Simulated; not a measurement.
# CaO, r2SCAN: a self-consistent calculation at fixed positions

Program: an electronic-structure code (development build), plane waves with its own PAW datasets. The cell matches entry 1011327 of the Crystallography Open Database, at 0.967 times its volume per atom.

## Input

Lengths are in Å, energies in eV and positions fractional. Keys for the starting density, mixing and convergence are left out.

```yaml
crystal:
  lattice:
    - [0.0, 2.36202089, 2.36202089]
    - [2.36202089, 0.0, 2.36202089]
    - [2.36202089, 2.36202089, 0.0]
  atoms:
    - { symbol: Ca, position: [0.0, 0.0, 0.0] }
    - { symbol: O, position: [0.5, 0.5, 0.5] }
kpoints:
  mp_grid: { grid: [7, 7, 7], shift: [0.0, 0.0, 0.0] }
magnetization:
  spin_polarized: false
scf:
  occupations: { method: methfessel_paxton, width: 0.1379 }
hamiltonian:
  pseudopotentials: { kind: paw }
  xc: r2scan
basis:
  ecutwfc: 500
```

## Result

- Free energy: -2394.0734 eV per cell, -1197.0367 eV per atom (its zero depends on the PAW datasets)
- Energy extrapolated to zero smearing: -2394.0734 eV per cell
- Valence electrons: 16
- k-points at the start of the run: 20
- Spin: not polarised

Electrons near each atom are the smooth valence density's integral over a sphere (radii in Å: Ca 1.40, O 0.95). The spheres may overlap, only waves up to 11 Å⁻¹ are summed, and the values aren't ionic charges.

| Atom | Electrons |
|---|---|
| Ca 1 | 8.72 |
| O 2 | 5.73 |

Long-wave Fourier components of the smooth valence density, as its integral over the cell times exp(-iG·r), in electrons:

| h k l | d, Å | Re | Im |
|---|---|---|---|
| 0 0 1 | 2.727 | 0.90 | 0.00 |
| 0 1 0 | 2.727 | 0.90 | 0.00 |
| 1 0 0 | 2.727 | 0.90 | 0.00 |
| 1 1 1 | 2.727 | 0.90 | 0.00 |
| 0 1 1 | 2.362 | 8.29 | 0.00 |
| 1 0 1 | 2.362 | 8.29 | 0.00 |
| 1 1 0 | 2.362 | 8.29 | 0.00 |
| 0 1 -1 | 1.670 | 4.77 | 0.00 |
| 1 0 -1 | 1.670 | 4.77 | 0.00 |
| 1 1 2 | 1.670 | 4.77 | 0.00 |
| 1 2 1 | 1.670 | 4.77 | 0.00 |
| 1 -1 0 | 1.670 | 4.77 | 0.00 |
| 2 1 1 | 1.670 | 4.77 | 0.00 |
| 0 1 2 | 1.424 | 0.18 | 0.00 |

This state isn't known to be the ground state.
